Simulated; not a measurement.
# Sr9Hg9Ag3Al3S6, r2SCAN: a self-consistent calculation at fixed positions

Program: an electronic-structure code (development build), plane waves with its own PAW datasets. The cell is a stack of two films. It was generated, and needn't be a real material.

## Input

Lengths are in Å, energies in eV and positions fractional. Keys for the starting density, mixing and convergence are left out.

```yaml
crystal:
  lattice:
    - [6.164343, -0.077275, 0.101537]
    - [-0.046303, 3.611864, 0.116251]
    - [0.55039, 1.051658, 35.053345]
  atoms:
    - { symbol: Sr, position: [0.918994, 0.317294, 0.038241] }
    - { symbol: Sr, position: [0.423345, 0.306648, 0.11871] }
    - { symbol: Sr, position: [0.926731, 0.314354, 0.194754] }
    - { symbol: Sr, position: [0.418938, 0.321008, 0.275049] }
    - { symbol: Sr, position: [0.92149, 0.323884, 0.351992] }
    - { symbol: Sr, position: [0.415172, 0.33548, 0.429219] }
    - { symbol: Sr, position: [0.929255, 0.312421, 0.507856] }
    - { symbol: Sr, position: [0.428705, 0.329366, 0.587728] }
    - { symbol: Sr, position: [0.918637, 0.328612, 0.664529] }
    - { symbol: Hg, position: [0.418966, 0.834699, 0.040637] }
    - { symbol: Hg, position: [0.923823, 0.790385, 0.118227] }
    - { symbol: Hg, position: [0.41834, 0.827579, 0.196235] }
    - { symbol: Hg, position: [0.927134, 0.838594, 0.275596] }
    - { symbol: Hg, position: [0.419342, 0.810297, 0.351111] }
    - { symbol: Hg, position: [0.923638, 0.833376, 0.427904] }
    - { symbol: Hg, position: [0.42331, 0.8343, 0.509758] }
    - { symbol: Hg, position: [0.922255, 0.850004, 0.586666] }
    - { symbol: Hg, position: [0.412367, 0.824911, 0.665782] }
    - { symbol: Ag, position: [0.498591, 0.923672, 0.792814] }
    - { symbol: Ag, position: [0.497573, 0.43101, 0.887444] }
    - { symbol: Ag, position: [0.496142, 0.932271, 0.979163] }
    - { symbol: Al, position: [0.947891, 0.940583, 0.727932] }
    - { symbol: Al, position: [0.945332, 0.428716, 0.822964] }
    - { symbol: Al, position: [0.932579, 0.925891, 0.917048] }
    - { symbol: S, position: [0.127424, 0.935091, 0.791578] }
    - { symbol: S, position: [0.124143, 0.428179, 0.887998] }
    - { symbol: S, position: [0.132843, 0.93403, 0.979991] }
    - { symbol: S, position: [0.752508, 0.443165, 0.758765] }
    - { symbol: S, position: [0.760053, 0.951626, 0.855744] }
    - { symbol: S, position: [0.753887, 0.423624, 0.946577] }
kpoints:
  mp_grid: { grid: [3, 5, 1], shift: [0.0, 0.5, 0.0] }
magnetization:
  spin_polarized: false
scf:
  occupations: { method: fermi_dirac }
  lower_state_search: "off"
hamiltonian:
  pseudopotentials: { kind: paw }
  xc: r2scan
basis:
  ecutwfc: 500
```

## Result

- Free energy: -186327.7010 eV per cell, -6210.9234 eV per atom (its zero depends on the PAW datasets)
- Energy extrapolated to zero smearing: -186327.5142 eV per cell
- Valence electrons: 372
- k-points at the start of the run: 8
- Spin: not polarised

Electrons near each atom are the smooth valence density's integral over a sphere (radii in Å: Sr 1.40, Hg 1.40, Ag 1.40, Al 1.40, S 1.32). The spheres may overlap, only waves up to 11 Å⁻¹ are summed, and the values aren't ionic charges.

| Atom | Electrons |
|---|---|
| Sr 1 | 8.04 |
| Sr 2 | 8.04 |
| Sr 3 | 8.03 |
| Sr 4 | 8.04 |
| Sr 5 | 8.05 |
| Sr 6 | 8.03 |
| Sr 7 | 8.03 |
| Sr 8 | 8.03 |
| Sr 9 | 8.16 |
| Hg 10 | 18.93 |
| Hg 11 | 18.63 |
| Hg 12 | 18.63 |
| Hg 13 | 18.62 |
| Hg 14 | 18.64 |
| Hg 15 | 18.63 |
| Hg 16 | 18.62 |
| Hg 17 | 18.63 |
| Hg 18 | 18.55 |
| Ag 19 | 18.09 |
| Ag 20 | 18.13 |
| Ag 21 | 18.55 |
| Al 22 | 2.17 |
| Al 23 | 2.24 |
| Al 24 | 2.38 |
| S 25 | 5.57 |
| S 26 | 5.58 |
| S 27 | 5.49 |
| S 28 | 5.47 |
| S 29 | 5.56 |
| S 30 | 5.52 |

Long-wave Fourier components of the smooth valence density, as its integral over the cell times exp(-iG·r), in electrons:

| h k l | d, Å | Re | Im |
|---|---|---|---|
| 0 0 1 | 34.987 | 4.39 | -16.1 |
| 0 0 2 | 17.493 | 16.4 | 0.41 |
| 0 0 3 | 11.662 | 3.10 | 9.10 |
| 0 0 4 | 8.747 | -6.05 | -10.1 |
| 0 0 5 | 6.997 | 15.2 | -8.35 |
| 1 0 0 | 6.160 | -41.7 | -2.30 |
| 1 0 1 | 6.102 | -32.8 | -24.2 |
| 1 0 -1 | 6.033 | -24.4 | 23.5 |
| 1 0 2 | 5.872 | -11.2 | -20.9 |
| 0 0 6 | 5.831 | 14.5 | 7.82 |
| 1 0 -2 | 5.751 | -1.51 | 14.2 |
| 1 0 3 | 5.524 | -7.05 | -11.9 |
| 1 0 -3 | 5.373 | -4.68 | -3.62 |
| 1 0 4 | 5.118 | -13.9 | -11.0 |

This state isn't known to be the ground state.
